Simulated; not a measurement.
# O8Cr2Os2, PBE: a self-consistent calculation at fixed positions

Program: an electronic-structure code (development build), plane waves with its own PAW datasets. The cell is a known structure type with other elements put in, then strained and with its atoms displaced. It was generated, and needn't be a real material.

## Input

Lengths are in Å, energies in eV and positions fractional. Keys for the starting density, mixing and convergence are left out.

```yaml
crystal:
  lattice:
    - [4.631239, 2.942287, -0.021243]
    - [4.527556, -2.772155, 0.112094]
    - [0.112118, 0.110793, -4.525672]
  atoms:
    - { symbol: O, position: [0.153856, 0.112539, 0.239516] }
    - { symbol: O, position: [0.866533, 0.894749, 0.834724] }
    - { symbol: Cr, position: [0.228256, 0.247451, 0.53797] }
    - { symbol: Cr, position: [0.734141, 0.725857, 0.509369] }
    - { symbol: O, position: [0.385441, 0.940076, 0.733189] }
    - { symbol: O, position: [0.121056, 0.575355, 0.301591] }
    - { symbol: O, position: [0.592767, 0.122594, 0.319858] }
    - { symbol: O, position: [0.905002, 0.347506, 0.708679] }
    - { symbol: O, position: [0.436878, 0.379821, 0.776372] }
    - { symbol: O, position: [0.537293, 0.627302, 0.276826] }
    - { symbol: Os, position: [0.782158, 0.242249, 0.005688] }
    - { symbol: Os, position: [0.194472, 0.786248, 0.980546] }
kpoints:
  mp_grid: { grid: [4, 4, 4], shift: [0.5, 0.0, 0.0] }
magnetization:
  spin_polarized: false
scf:
  occupations: { method: fermi_dirac, width: 0.0414 }
  lower_state_search: "off"
hamiltonian:
  pseudopotentials: { kind: paw }
  xc: pbe
basis:
  ecutwfc: 420
```

## Result

- Free energy: -34054.6645 eV per cell, -2837.8887 eV per atom (its zero depends on the PAW datasets)
- Energy extrapolated to zero smearing: -34054.6393 eV per cell
- Valence electrons: 108
- k-points at the start of the run: 32
- Spin: not polarised

Electrons near each atom are the smooth valence density's integral over a sphere (radii in Å: O 0.95, Cr 1.40, Os 1.40). The spheres may overlap, only waves up to 11 Å⁻¹ are summed, and the values aren't ionic charges.

| Atom | Electrons |
|---|---|
| O 1 | 5.81 |
| O 2 | 5.95 |
| Cr 3 | 15.91 |
| Cr 4 | 14.22 |
| O 5 | 5.85 |
| O 6 | 5.69 |
| O 7 | 5.66 |
| O 8 | 6.05 |
| O 9 | 5.68 |
| O 10 | 5.68 |
| Os 11 | 16.08 |
| Os 12 | 15.69 |

Long-wave Fourier components of the smooth valence density, as its integral over the cell times exp(-iG·r), in electrons:

| h k l | d, Å | Re | Im |
|---|---|---|---|
| 1 0 0 | 4.922 | 3.38 | -2.00 |
| 0 1 0 | 4.767 | 3.51 | -4.16 |
| 1 1 0 | 4.577 | 0.97 | -4.38 |
| 0 0 1 | 4.523 | -1.30 | 4.08 |
| 1 0 1 | 3.414 | 6.01 | 2.13 |
| 0 1 -1 | 3.336 | 4.04 | -1.15 |
| 1 0 -1 | 3.253 | 7.60 | -0.64 |
| 1 1 1 | 3.239 | 39.3 | 3.79 |
| 0 1 1 | 3.228 | 8.47 | 3.40 |
| 1 1 -1 | 3.196 | 37.7 | 6.65 |
| 1 -1 0 | 2.853 | 2.22 | -0.95 |
| 2 1 0 | 2.732 | 0.74 | 1.73 |
| 1 2 0 | 2.652 | -2.92 | -1.03 |
| 1 -1 1 | 2.467 | -19.8 | -1.58 |

This state isn't known to be the ground state.
